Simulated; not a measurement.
# Nb, r2SCAN: a self-consistent calculation at fixed positions

Program: an electronic-structure code (development build), plane waves with its own PAW datasets. The system is an isolated atom, molecule or cluster in a periodic box.

## Input

Lengths are in Å, energies in eV and positions fractional. Keys for the starting density, mixing and convergence are left out.

```yaml
crystal:
  lattice:
    - [10.058848, 0.0, 0.0]
    - [0.0, 10.058848, 0.0]
    - [0.0, 0.0, 10.058848]
  atoms:
    - { symbol: Nb, position: [0.5, 0.5, 0.5], spin: 5.0 }
kpoints:
  mp_grid: { grid: [1, 1, 1], shift: [0.0, 0.0, 0.0] }
magnetization:
  spin_polarized: true
scf:
  occupations: { method: fermi_dirac }
hamiltonian:
  pseudopotentials: { kind: paw }
  xc: r2scan
basis:
  ecutwfc: 500
```

## Result

- Free energy: -4557.2185 eV per cell, -4557.2185 eV per atom (its zero depends on the PAW datasets)
- Energy extrapolated to zero smearing: -4557.1899 eV per cell
- Valence electrons: 13
- k-points at the start of the run: 1 (the crystal's symmetry wasn't imposed)
- Spin: collinear
- Total spin moment of the cell: about 5.0 μB

Electrons near each atom are the smooth valence density's integral over a sphere (radii in Å: Nb 1.40). The spheres may overlap, only waves up to 11 Å⁻¹ are summed, and the values aren't ionic charges. The spin moments are the program's own, from other spheres that don't overlap.

| Atom | Electrons | Spin moment, μB |
|---|---|---|
| Nb 1 | 11.10 | 4.99 |

Long-wave Fourier components of the smooth valence density, as its integral over the cell times exp(-iG·r), in electrons:

| h k l | d, Å | Re | Im |
|---|---|---|---|
| 0 0 1 | 10.059 | -12.1 | 0.00 |
| 0 1 0 | 10.059 | -12.1 | 0.00 |
| 1 0 0 | 10.059 | -12.1 | 0.00 |
| 0 1 1 | 7.113 | 11.4 | 0.00 |
| 0 1 -1 | 7.113 | 11.3 | 0.00 |
| 1 0 1 | 7.113 | 11.4 | 0.00 |
| 1 0 -1 | 7.113 | 11.3 | 0.00 |
| 1 1 0 | 7.113 | 11.4 | 0.00 |
| 1 -1 0 | 7.113 | 11.3 | 0.00 |
| 1 1 1 | 5.808 | -10.7 | 0.00 |
| 1 1 -1 | 5.808 | -10.6 | 0.00 |
| 1 -1 1 | 5.808 | -10.6 | 0.00 |
| 1 -1 -1 | 5.808 | -10.6 | 0.00 |
| 0 0 2 | 5.029 | 10.0 | 0.00 |

This state isn't known to be the ground state.
